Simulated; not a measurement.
# BeK4Ti2, PBE: a self-consistent calculation at fixed positions

Program: an electronic-structure code (development build), plane waves with its own PAW datasets. The cell is a known structure type with other elements put in, at an estimated volume. It was generated, and needn't be a real material.

## Input

Lengths are in Å, energies in eV and positions fractional. Keys for the starting density, mixing and convergence are left out.

```yaml
crystal:
  lattice:
    - [2.801007, 4.851486, 0.0]
    - [-2.801007, 4.851486, 0.0]
    - [0.0, -3.234321, 8.480877]
  atoms:
    - { symbol: Be, position: [0.0, 0.0, 0.0] }
    - { symbol: K, position: [0.37615, 0.37615, 0.12845] }
    - { symbol: K, position: [0.62385, 0.62385, 0.87155] }
    - { symbol: Ti, position: [0.07985, 0.07985, 0.23955] }
    - { symbol: Ti, position: [0.92015, 0.92015, 0.76045] }
    - { symbol: K, position: [0.20833, 0.20833, 0.62499] }
    - { symbol: K, position: [0.79167, 0.79167, 0.37501] }
kpoints:
  mp_grid: { grid: [4, 4, 2], shift: [0.5, 0.5, 0.5] }
magnetization:
  spin_polarized: false
scf:
  occupations: { method: gaussian, width: 0.1269 }
  lower_state_search: "off"
hamiltonian:
  pseudopotentials: { kind: paw }
  xc: pbe
basis:
  ecutwfc: 420
```

## Result

- Free energy: -11232.6710 eV per cell, -1604.6673 eV per atom (its zero depends on the PAW datasets)
- Energy extrapolated to zero smearing: -11232.6181 eV per cell
- Valence electrons: 62
- k-points at the start of the run: 10
- Spin: not polarised

Electrons near each atom are the smooth valence density's integral over a sphere (radii in Å: Be 1.31, K 1.40, Ti 1.40). The spheres may overlap, only waves up to 11 Å⁻¹ are summed, and the values aren't ionic charges.

| Atom | Electrons |
|---|---|
| Be 1 | 2.32 |
| K 2 | 7.88 |
| K 3 | 7.88 |
| Ti 4 | 10.76 |
| Ti 5 | 10.76 |
| K 6 | 7.89 |
| K 7 | 7.89 |

Long-wave Fourier components of the smooth valence density, as its integral over the cell times exp(-iG·r), in electrons:

| h k l | d, Å | Re | Im |
|---|---|---|---|
| 0 0 1 | 8.481 | 3.11 | 0.00 |
| 1 0 0 | 4.766 | 11.9 | 0.00 |
| 1 1 -1 | 4.766 | 11.9 | 0.00 |
| 0 1 0 | 4.766 | 11.9 | 0.00 |
| 1 1 0 | 4.533 | 0.21 | 0.00 |
| 0 1 -1 | 4.533 | 0.21 | 0.00 |
| 1 0 -1 | 4.533 | 0.21 | 0.00 |
| 0 0 2 | 4.240 | -16.8 | 0.00 |
| 0 1 1 | 3.857 | -12.1 | 0.00 |
| 1 0 1 | 3.857 | -12.1 | 0.00 |
| 1 1 -2 | 3.857 | -12.1 | 0.00 |
| 0 1 -2 | 3.511 | 7.24 | 0.00 |
| 1 0 -2 | 3.511 | 7.24 | 0.00 |
| 1 1 1 | 3.511 | 7.25 | 0.00 |

This state isn't known to be the ground state.
